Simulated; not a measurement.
# NdZnO2, PBE0: a self-consistent calculation at fixed positions

Program: an electronic-structure code (development build), plane waves with its own PAW datasets. The cell is a known structure type with other elements put in, at an estimated volume. It was generated, and needn't be a real material.

## Input

Lengths are in Å, energies in eV and positions fractional. Keys for the starting density, mixing and convergence are left out.

```yaml
crystal:
  lattice:
    - [1.581588, 2.739391, 0.0]
    - [-1.581588, 2.739391, 0.0]
    - [0.0, -1.826261, 5.674825]
  atoms:
    - { symbol: Nd, position: [0.5, 0.5, 0.5] }
    - { symbol: Zn, position: [0.0, 0.0, 0.0] }
    - { symbol: O, position: [0.22, 0.22, 0.66] }
    - { symbol: O, position: [0.78, 0.78, 0.34] }
kpoints:
  mp_grid: { grid: [4, 4, 2], shift: [0, 0, 0] }
magnetization:
  spin_polarized: false
scf:
  occupations: { method: fermi_dirac }
hamiltonian:
  pseudopotentials: { kind: paw }
  xc: pbe0
basis:
  ecutwfc: 420
```

## Result

The hybrid ran on the mesh above. Its free energy and density were then corrected to a 7×7×3 mesh, by adding the change that a PBE run showed between the two meshes.

- Free energy: -11782.8582 eV per cell, -2945.7146 eV per atom (its zero depends on the PAW datasets)
- Valence electrons: 38
- k-points at the start of the run: 14
- Spin: not polarised

Electrons near each atom are the smooth valence density's integral over a sphere (radii in Å: Nd 1.40, Zn 1.40, O 0.95). The spheres may overlap, only waves up to 11 Å⁻¹ are summed, and the values aren't ionic charges.

| Atom | Electrons |
|---|---|
| Nd 1 | 12.71 |
| Zn 2 | 11.02 |
| O 3 | 5.94 |
| O 4 | 5.94 |

Long-wave Fourier components of the smooth valence density, as its integral over the cell times exp(-iG·r), in electrons:

| h k l | d, Å | Re | Im |
|---|---|---|---|
| 0 0 1 | 5.675 | -6.20 | 0.00 |
| 0 0 2 | 2.837 | 10.7 | 0.00 |
| 1 0 0 | 2.705 | 3.93 | 0.00 |
| 0 1 0 | 2.705 | 3.93 | 0.00 |
| 1 1 -1 | 2.705 | 3.93 | 0.00 |
| 1 0 -1 | 2.608 | 5.47 | 0.00 |
| 0 1 -1 | 2.608 | 5.47 | 0.00 |
| 1 1 0 | 2.608 | 5.47 | 0.00 |
| 0 1 1 | 2.304 | 16.7 | 0.00 |
| 1 0 1 | 2.304 | 16.7 | 0.00 |
| 1 1 -2 | 2.304 | 16.7 | 0.00 |
| 1 1 1 | 2.134 | 8.67 | 0.00 |
| 0 1 -2 | 2.134 | 8.67 | 0.00 |
| 1 0 -2 | 2.134 | 8.67 | 0.00 |

A later search on this cell and these settings reached a lower state, so the state above isn't the ground state.
